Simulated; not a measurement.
# Ga5ClNi, BLYP: a self-consistent calculation at fixed positions

Program: an electronic-structure code (development build), plane waves with its own PAW datasets. The cell is a crystal's, with a point defect. It was generated, and needn't be a real material.

## Input

Lengths are in Å, energies in eV and positions fractional. Keys for the starting density, mixing and convergence are left out.

```yaml
crystal:
  lattice:
    - [4.354522, 0.025047, -0.146965]
    - [0.025047, 4.131617, -0.089825]
    - [-0.235297, -0.143814, 6.634752]
  atoms:
    - { symbol: Ga, position: [0.974306, 0.506225, 0.303524] }
    - { symbol: Ga, position: [0.516928, 0.99758, 0.331082] }
    - { symbol: Ga, position: [0.973828, 0.516156, 0.719721] }
    - { symbol: Ga, position: [0.494268, 0.005954, 0.678417] }
    - { symbol: Ga, position: [0.503154, 0.497895, 0.009114] }
    - { symbol: Cl, position: [0.056629, 0.993683, 0.013439] }
    - { symbol: Ni, position: [0.006111, 0.004685, 0.515562] }
kpoints:
  mp_grid: { grid: [4, 4, 3], shift: [0.0, 0.5, 0.5] }
magnetization:
  spin_polarized: false
scf:
  occupations: { method: fermi_dirac, width: 0.1403 }
  lower_state_search: "off"
hamiltonian:
  pseudopotentials: { kind: paw }
  xc: blyp
total_charge: -1
basis:
  ecutwfc: 420
```

## Result

- Free energy: -25885.0247 eV per cell, -3697.8607 eV per atom (its zero depends on the PAW datasets)
- Energy extrapolated to zero smearing: -25884.9151 eV per cell
- Valence electrons: 91
- k-points at the start of the run: 24
- Spin: not polarised

Electrons near each atom are the smooth valence density's integral over a sphere (radii in Å: Ga 1.40, Cl 1.28, Ni 1.38). The spheres may overlap, only waves up to 11 Å⁻¹ are summed, and the values aren't ionic charges.

| Atom | Electrons |
|---|---|
| Ga 1 | 12.13 |
| Ga 2 | 12.25 |
| Ga 3 | 12.12 |
| Ga 4 | 12.28 |
| Ga 5 | 11.95 |
| Cl 6 | 6.34 |
| Ni 7 | 18.10 |

Long-wave Fourier components of the smooth valence density, as its integral over the cell times exp(-iG·r), in electrons:

| h k l | d, Å | Re | Im |
|---|---|---|---|
| 0 0 1 | 6.619 | -16.1 | 1.25 |
| 1 0 0 | 4.346 | 9.51 | 2.09 |
| 0 1 0 | 4.129 | 9.92 | 0.83 |
| 1 0 -1 | 3.753 | -17.8 | -3.72 |
| 0 1 -1 | 3.572 | -24.2 | -1.35 |
| 1 0 1 | 3.524 | -15.3 | -0.17 |
| 0 1 1 | 3.437 | -24.1 | 1.79 |
| 0 0 2 | 3.309 | 0.06 | -1.47 |
| 1 1 0 | 3.008 | -10.1 | -2.94 |
| 1 -1 0 | 2.979 | -9.67 | -5.53 |
| 1 1 -1 | 2.823 | 11.1 | 0.00 |
| 1 -1 -1 | 2.733 | 8.83 | -0.68 |
| 1 0 -2 | 2.725 | 4.01 | -3.62 |
| 1 -1 1 | 2.700 | 12.6 | -0.51 |

This state isn't known to be the ground state.
